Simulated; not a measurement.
# Ni2TiSn, a composed functional: a self-consistent calculation at fixed positions

Program: an electronic-structure code (development build), plane waves with its own PAW datasets. The cell is strained, with displaced atoms. It was generated, and needn't be a real material.

## Input

Lengths are in Å, energies in eV and positions fractional. Keys for the starting density, mixing and convergence are left out.

```yaml
crystal:
  lattice:
    - [-0.048853, 3.04007, 3.028181]
    - [2.949961, 0.006379, 2.972949]
    - [2.965326, 3.000203, -0.008986]
  atoms:
    - { symbol: Ni, position: [0.235942, 0.266355, 0.249979] }
    - { symbol: Ni, position: [0.723179, 0.758534, 0.78353] }
    - { symbol: Ti, position: [0.464383, 0.532959, 0.490065] }
    - { symbol: Sn, position: [0.008618, 0.013457, 0.002028] }
kpoints:
  mp_grid: { grid: [3, 3, 3], shift: [0, 0, 0] }
magnetization:
  spin_polarized: false
scf:
  occupations: { method: fermi_dirac }
hamiltonian:
  pseudopotentials: { kind: paw }
  xc:
    exchange: pbe
    correlation: pbe
    exx: [{ coeff: 0.265, omega: 0.556 }, { coeff: 0.084 }]
basis:
  ecutwfc: 420
```

## Result

The hybrid ran on the mesh above. Its free energy and density were then corrected to a 5×5×5 mesh, by adding the change that a PBE run showed between the two meshes.

- Free energy: -20204.5160 eV per cell, -5051.1290 eV per atom (its zero depends on the PAW datasets)
- Valence electrons: 62
- k-points at the start of the run: 14
- Spin: not polarised

Electrons near each atom are the smooth valence density's integral over a sphere (radii in Å: Ni 1.38, Ti 1.40, Sn 1.40). The spheres may overlap, only waves up to 11 Å⁻¹ are summed, and the values aren't ionic charges.

| Atom | Electrons |
|---|---|
| Ni 1 | 18.07 |
| Ni 2 | 18.06 |
| Ti 3 | 11.06 |
| Sn 4 | 12.72 |

Long-wave Fourier components of the smooth valence density, as the integral over the cell of the density times exp(-iG·r), in electrons:

| h k l | d, Å | Re | Im |
|---|---|---|---|
| 1 0 0 | 3.521 | 0.14 | -2.47 |
| 0 0 1 | 3.460 | 4.19 | -0.95 |
| 1 1 1 | 3.445 | -0.17 | -1.96 |
| 0 1 0 | 3.436 | 0.52 | 0.94 |
| 1 0 1 | 3.017 | -12.3 | 0.90 |
| 1 1 0 | 3.004 | -12.0 | -2.40 |
| 0 1 1 | 2.981 | -11.6 | 3.16 |
| 2 1 1 | 2.145 | 32.7 | 2.02 |
| 1 0 -1 | 2.139 | 32.1 | 5.69 |
| 1 -1 0 | 2.132 | 32.0 | 6.87 |
| 0 1 -1 | 2.113 | 32.3 | -1.15 |
| 1 1 2 | 2.109 | 31.9 | -3.68 |
| 1 2 1 | 2.094 | 32.0 | -4.83 |
| 2 0 1 | 1.833 | 0.38 | -2.72 |

This state isn't known to be the ground state. Spin polarisation was switched off, and a magnetic state may lie much lower.
